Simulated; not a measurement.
# Sc2O4Cu2, r2SCAN +U: a self-consistent calculation at fixed positions

Program: an electronic-structure code (development build), plane waves with its own PAW datasets. The cell matches entry 1539824 of the Crystallography Open Database, at 0.984 times its volume per atom.

## Input

Lengths are in Å, energies in eV and positions fractional. Keys for the starting density, mixing and convergence are left out.

```yaml
crystal:
  lattice:
    - [1.59913624, -0.92326682, 11.33162216]
    - [-1.59913624, 0.92325687, 5.66581108]
    - [1.59913624, 2.76978056, 0.0]
  atoms:
    - { symbol: Sc, position: [0.0, 0.5, 0.5] }
    - { symbol: Sc, position: [0.5, 0.5, 0.0] }
    - { symbol: O, position: [0.1052, 0.1052, 0.0] }
    - { symbol: O, position: [0.6052, 0.1052, 0.5] }
    - { symbol: O, position: [0.3948, 0.8948, 0.5] }
    - { symbol: O, position: [0.8948, 0.8948, 0.0] }
    - { symbol: Cu, position: [0.0, 0.0, 0.0] }
    - { symbol: Cu, position: [0.5, 0.0, 0.5] }
kpoints:
  mp_grid: { grid: [4, 7, 6], shift: [0.0, 0.0, 0.5] }
magnetization:
  spin_polarized: false
scf:
  occupations: { method: gaussian, width: 0.1516 }
hamiltonian:
  pseudopotentials: { kind: paw }
  xc: r2scan
  hubbard:
    projectors: all-electron-ortho-atomic
    sites: [{ species: Cu, l: d, u_eff: 1.55 }]
basis:
  ecutwfc: 500
```

## Result

- Free energy: -19827.8396 eV per cell, -2478.4799 eV per atom (its zero depends on the PAW datasets)
- Energy extrapolated to zero smearing: -19827.8396 eV per cell
- Valence electrons: 84
- k-points at the start of the run: 45
- Spin: not polarised

Electrons near each atom are the smooth valence density's integral over a sphere (radii in Å: Sc 1.40, O 0.95, Cu 1.40). The spheres may overlap, only waves up to 11 Å⁻¹ are summed, and the values aren't ionic charges.

| Atom | Electrons |
|---|---|
| Sc 1 | 9.93 |
| Sc 2 | 9.93 |
| O 3 | 5.83 |
| O 4 | 5.83 |
| O 5 | 5.83 |
| O 6 | 5.83 |
| Cu 7 | 19.24 |
| Cu 8 | 19.24 |

Eigenvalues of the Hubbard occupation matrices (for one spin):

- Cu 7 3d: 0.85 0.99 0.99 1.00 1.00
- Cu 8 3d: 0.85 0.99 0.99 1.00 1.00

Long-wave Fourier components of the smooth valence density, as its integral over the cell times exp(-iG·r), in electrons:

| h k l | d, Å | Re | Im |
|---|---|---|---|
| 2 1 0 | 5.666 | 7.88 | 0.00 |
| 4 2 0 | 2.833 | 28.7 | 0.00 |
| 0 1 0 | 2.734 | 29.7 | 0.00 |
| 1 0 1 | 2.734 | 29.7 | 0.00 |
| 1 0 -1 | 2.734 | 29.7 | 0.00 |
| 2 0 0 | 2.634 | 42.5 | 0.00 |
| 1 1 1 | 2.634 | 42.5 | 0.00 |
| 1 1 -1 | 2.634 | 42.5 | 0.00 |
| 2 2 0 | 2.320 | 22.3 | 0.00 |
| 3 1 1 | 2.320 | 22.3 | 0.00 |
| 3 1 -1 | 2.320 | 22.3 | 0.00 |
| 4 1 0 | 2.147 | 1.88 | 0.00 |
| 3 2 1 | 2.147 | 1.88 | 0.00 |
| 3 2 -1 | 2.147 | 1.88 | 0.00 |

This state isn't known to be the ground state.
